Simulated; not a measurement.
# Ca2Sb2Cu2, PBEsol: a self-consistent calculation at fixed positions

Program: an electronic-structure code (development build), plane waves with its own PAW datasets. The cell is strained, with displaced atoms. It was generated, and needn't be a real material.

## Input

Lengths are in Å, energies in eV and positions fractional. Keys for the starting density, mixing and convergence are left out.

```yaml
crystal:
  lattice:
    - [4.431123, 0.007233, -0.027918]
    - [-2.209297, 3.852373, 0.075761]
    - [-0.051094, 0.130604, 8.228728]
  atoms:
    - { symbol: Ca, position: [0.044812, 0.010388, 0.002419] }
    - { symbol: Ca, position: [0.048541, 0.040131, 0.497314] }
    - { symbol: Sb, position: [0.295984, 0.655678, 0.753159] }
    - { symbol: Sb, position: [0.649653, 0.319047, 0.245568] }
    - { symbol: Cu, position: [0.325726, 0.685544, 0.251721] }
    - { symbol: Cu, position: [0.667323, 0.329646, 0.740612] }
kpoints:
  mp_grid: { grid: [5, 5, 3], shift: [0.5, 0.5, 0.0] }
magnetization:
  spin_polarized: false
scf:
  occupations: { method: fermi_dirac }
  lower_state_search: "off"
hamiltonian:
  pseudopotentials: { kind: paw }
  xc: pbesol
basis:
  ecutwfc: 420
```

## Result

- Free energy: -29584.9456 eV per cell, -4930.8243 eV per atom (its zero depends on the PAW datasets)
- Energy extrapolated to zero smearing: -29584.9382 eV per cell
- Valence electrons: 88
- k-points at the start of the run: 38
- Spin: not polarised

Electrons near each atom are the smooth valence density's integral over a sphere (radii in Å: Ca 1.40, Sb 1.40, Cu 1.40). The spheres may overlap, only waves up to 11 Å⁻¹ are summed, and the values aren't ionic charges.

| Atom | Electrons |
|---|---|
| Ca 1 | 8.43 |
| Ca 2 | 8.44 |
| Sb 3 | 13.32 |
| Sb 4 | 13.33 |
| Cu 5 | 18.61 |
| Cu 6 | 18.60 |

Long-wave Fourier components of the smooth valence density, as the integral over the cell of the density times exp(-iG·r), in electrons:

| h k l | d, Å | Re | Im |
|---|---|---|---|
| 0 0 1 | 8.225 | -0.61 | -0.31 |
| 0 0 2 | 4.112 | -40.7 | -1.73 |
| 0 1 0 | 3.854 | -11.3 | -2.30 |
| 1 0 0 | 3.847 | -11.8 | -5.86 |
| 1 -1 0 | 3.836 | -17.4 | -4.21 |
| 0 1 1 | 3.534 | 10.8 | -1.20 |
| 1 -1 -1 | 3.512 | -8.41 | -0.52 |
| 1 0 1 | 3.492 | -9.22 | 1.82 |
| 1 0 -1 | 3.478 | 9.93 | -2.76 |
| 0 1 -1 | 3.448 | -9.97 | 4.61 |
| 1 -1 1 | 3.441 | 8.84 | -0.39 |
| 0 1 2 | 2.858 | 28.8 | -1.00 |
| 1 -1 -2 | 2.843 | 38.8 | -0.20 |
| 1 0 2 | 2.817 | 33.3 | -0.52 |

This state isn't known to be the ground state.
